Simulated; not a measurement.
# ClLuO4Bi2, PBEsol: a self-consistent calculation at fixed positions

Program: an electronic-structure code (development build), plane waves with its own PAW datasets. The cell is a known structure type with other elements put in, at an estimated volume, with no exact symmetry. It was generated, and needn't be a real material.

## Input

Lengths are in Å, energies in eV and positions fractional. Keys for the starting density, mixing and convergence are left out.

```yaml
crystal:
  lattice:
    - [3.86449107, 0.00679982, 0.00278495]
    - [0.00679982, 3.89075872, 0.00085706]
    - [0.00644984, 0.00198556, 8.9758965]
  atoms:
    - { symbol: Cl, position: [0.005289, 0.937079, 0.487842] }
    - { symbol: Lu, position: [0.016239, 0.997164, 0.013488] }
    - { symbol: O, position: [0.497036, 0.015202, 0.852453] }
    - { symbol: O, position: [0.091398, 0.516866, 0.862156] }
    - { symbol: O, position: [0.576587, 0.974712, 0.146659] }
    - { symbol: O, position: [0.992866, 0.502367, 0.14292] }
    - { symbol: Bi, position: [0.536701, 0.540266, 0.732287] }
    - { symbol: Bi, position: [0.473257, 0.47113, 0.284908] }
kpoints:
  mp_grid: { grid: [5, 5, 2], shift: [0.5, 0.0, 0.5] }
magnetization:
  spin_polarized: false
scf:
  occupations: { method: fermi_dirac }
  lower_state_search: "off"
hamiltonian:
  pseudopotentials: { kind: paw }
  xc: pbesol
basis:
  ecutwfc: 420
```

## Result

- Free energy: -42404.7768 eV per cell, -5300.5971 eV per atom (its zero depends on the PAW datasets)
- Energy extrapolated to zero smearing: -42404.7767 eV per cell
- Valence electrons: 86
- k-points at the start of the run: 25
- Spin: not polarised

Electrons near each atom are the smooth valence density's integral over a sphere (radii in Å: Cl 1.28, Lu 1.40, O 0.95, Bi 1.40). The spheres may overlap, only waves up to 11 Å⁻¹ are summed, and the values aren't ionic charges.

| Atom | Electrons |
|---|---|
| Cl 1 | 6.16 |
| Lu 2 | 23.08 |
| O 3 | 5.66 |
| O 4 | 5.67 |
| O 5 | 5.67 |
| O 6 | 5.66 |
| Bi 7 | 12.82 |
| Bi 8 | 12.62 |

Long-wave Fourier components of the smooth valence density, as its integral over the cell times exp(-iG·r), in electrons:

| h k l | d, Å | Re | Im |
|---|---|---|---|
| 0 0 1 | 8.976 | 27.1 | -2.32 |
| 0 0 2 | 4.488 | 0.22 | -0.45 |
| 0 1 0 | 3.891 | 4.73 | 3.78 |
| 1 0 0 | 3.865 | 4.75 | -1.79 |
| 0 1 1 | 3.570 | 14.4 | -2.43 |
| 0 1 -1 | 3.569 | 20.5 | 1.11 |
| 1 0 1 | 3.551 | 17.9 | -5.13 |
| 1 0 -1 | 3.548 | 17.1 | 1.14 |
| 0 0 3 | 2.992 | 4.33 | -6.04 |
| 0 1 2 | 2.940 | 34.8 | -3.09 |
| 0 1 -2 | 2.939 | 31.7 | 4.76 |
| 1 0 2 | 2.930 | 40.1 | -7.59 |
| 1 0 -2 | 2.926 | 29.4 | 2.34 |
| 1 1 0 | 2.747 | 16.3 | 3.06 |

This state isn't known to be the ground state.
